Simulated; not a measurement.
# CdV3, PBE: a self-consistent calculation at fixed positions

Program: an electronic-structure code (development build), plane waves with its own PAW datasets. The cell is disordered. It was generated, and needn't be a real material.

## Input

Lengths are in Å, energies in eV and positions fractional. Keys for the starting density, mixing and convergence are left out.

```yaml
crystal:
  lattice:
    - [4.734132, -1.39047, -0.812559]
    - [0.275544, 4.764782, 0.37723]
    - [-0.346443, 1.051081, 5.876991]
  atoms:
    - { symbol: Cd, position: [0.039482, 0.369956, 0.971048] }
    - { symbol: V, position: [0.664573, 0.726218, 0.114457] }
    - { symbol: V, position: [0.385965, 0.70616, 0.562467] }
    - { symbol: V, position: [0.949994, 0.13401, 0.499586] }
kpoints:
  mp_grid: { grid: [4, 4, 3], shift: [0.5, 0.5, 0.0] }
magnetization:
  spin_polarized: false
scf:
  occupations: { method: fermi_dirac }
  lower_state_search: "off"
hamiltonian:
  pseudopotentials: { kind: paw }
  xc: pbe
basis:
  ecutwfc: 420
```

## Result

- Free energy: -16981.9165 eV per cell, -4245.4791 eV per atom (its zero depends on the PAW datasets)
- Energy extrapolated to zero smearing: -16981.6873 eV per cell
- Valence electrons: 59
- k-points at the start of the run: 24
- Spin: not polarised

Electrons near each atom are the smooth valence density's integral over a sphere (radii in Å: Cd 1.40, V 1.40). The spheres may overlap, only waves up to 11 Å⁻¹ are summed, and the values aren't ionic charges.

| Atom | Electrons |
|---|---|
| Cd 1 | 18.58 |
| V 2 | 11.45 |
| V 3 | 11.48 |
| V 4 | 11.49 |

Long-wave Fourier components of the smooth valence density, as its integral over the cell times exp(-iG·r), in electrons:

| h k l | d, Å | Re | Im |
|---|---|---|---|
| 0 0 1 | 5.653 | 4.20 | 0.06 |
| 1 0 0 | 4.744 | 13.0 | 1.27 |
| 0 1 0 | 4.560 | -8.75 | 0.43 |
| 1 0 -1 | 4.100 | -0.02 | 2.29 |
| 0 1 1 | 3.956 | -10.9 | -7.48 |
| 1 -1 -1 | 3.643 | 2.48 | 7.86 |
| 1 -1 0 | 3.633 | 1.06 | 33.5 |
| 1 0 1 | 3.298 | 15.8 | 7.63 |
| 0 1 -1 | 3.247 | -18.4 | -3.14 |
| 1 1 0 | 3.025 | -3.82 | -21.1 |
| 0 0 2 | 2.826 | 26.5 | -8.61 |
| 1 0 -2 | 2.700 | 9.98 | -15.4 |
| 1 -1 -2 | 2.697 | -7.63 | 29.0 |
| 1 -1 1 | 2.684 | -3.38 | -7.46 |

This state isn't known to be the ground state.
